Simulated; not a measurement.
# FeF3Cs, r2SCAN: a self-consistent calculation at fixed positions

Program: an electronic-structure code (development build), plane waves with its own PAW datasets. The cell is a known structure type with other elements put in, at an estimated volume. It was generated, and needn't be a real material.

## Input

Lengths are in Å, energies in eV and positions fractional. Keys for the starting density, mixing and convergence are left out.

```yaml
crystal:
  lattice:
    - [4.2925011, 0.0, 0.0]
    - [0.0, 4.2925011, 0.0]
    - [0.0, 0.0, 4.2925011]
  atoms:
    - { symbol: Fe, position: [0.0, 0.0, 0.0], spin: 4.0 }
    - { symbol: F, position: [0.5, 0.0, 0.0] }
    - { symbol: F, position: [0.0, 0.5, 0.0] }
    - { symbol: F, position: [0.0, 0.0, 0.5] }
    - { symbol: Cs, position: [0.5, 0.5, 0.5] }
kpoints:
  mp_grid: { grid: [4, 4, 4], shift: [0.0, 0.0, 0.0] }
magnetization:
  spin_polarized: true
scf:
  occupations: { method: gaussian, width: 0.0774 }
hamiltonian:
  pseudopotentials: { kind: paw }
  xc: r2scan
basis:
  ecutwfc: 500
```

## Result

- Free energy: -12605.4538 eV per cell, -2521.0908 eV per atom (its zero depends on the PAW datasets)
- Energy extrapolated to zero smearing: -12605.4538 eV per cell
- Valence electrons: 46
- k-points at the start of the run: 36 (the crystal's symmetry wasn't imposed)
- Spin: collinear
- Total spin moment of the cell: about 4.0 μB

Electrons near each atom are the smooth valence density's integral over a sphere (radii in Å: Fe 1.40, F 0.96, Cs 1.40). The spheres may overlap, only waves up to 11 Å⁻¹ are summed, and the values aren't ionic charges. The spin moments are the program's own, from other spheres that don't overlap.

| Atom | Electrons | Spin moment, μB |
|---|---|---|
| Fe 1 | 15.03 | 3.53 |
| F 2 | 6.73 | 0.07 |
| F 3 | 6.73 | 0.07 |
| F 4 | 6.73 | 0.05 |
| Cs 5 | 6.75 | 0.00 |

Long-wave Fourier components of the smooth valence density, as its integral over the cell times exp(-iG·r), in electrons:

| h k l | d, Å | Re | Im |
|---|---|---|---|
| 0 0 1 | 4.293 | 14.2 | 0.00 |
| 0 1 0 | 4.293 | 14.3 | 0.00 |
| 1 0 0 | 4.293 | 14.3 | 0.00 |
| 0 1 1 | 3.035 | 8.81 | 0.00 |
| 0 1 -1 | 3.035 | 8.81 | 0.00 |
| 1 0 1 | 3.035 | 8.81 | 0.00 |
| 1 0 -1 | 3.035 | 8.81 | 0.00 |
| 1 1 0 | 3.035 | 8.76 | 0.00 |
| 1 -1 0 | 3.035 | 8.94 | 0.00 |
| 1 1 1 | 2.478 | -6.46 | 0.00 |
| 1 1 -1 | 2.478 | -6.46 | 0.00 |
| 1 -1 1 | 2.478 | -6.34 | 0.00 |
| 1 -1 -1 | 2.478 | -6.34 | 0.00 |
| 0 0 2 | 2.146 | 22.9 | 0.00 |

This state isn't known to be the ground state.
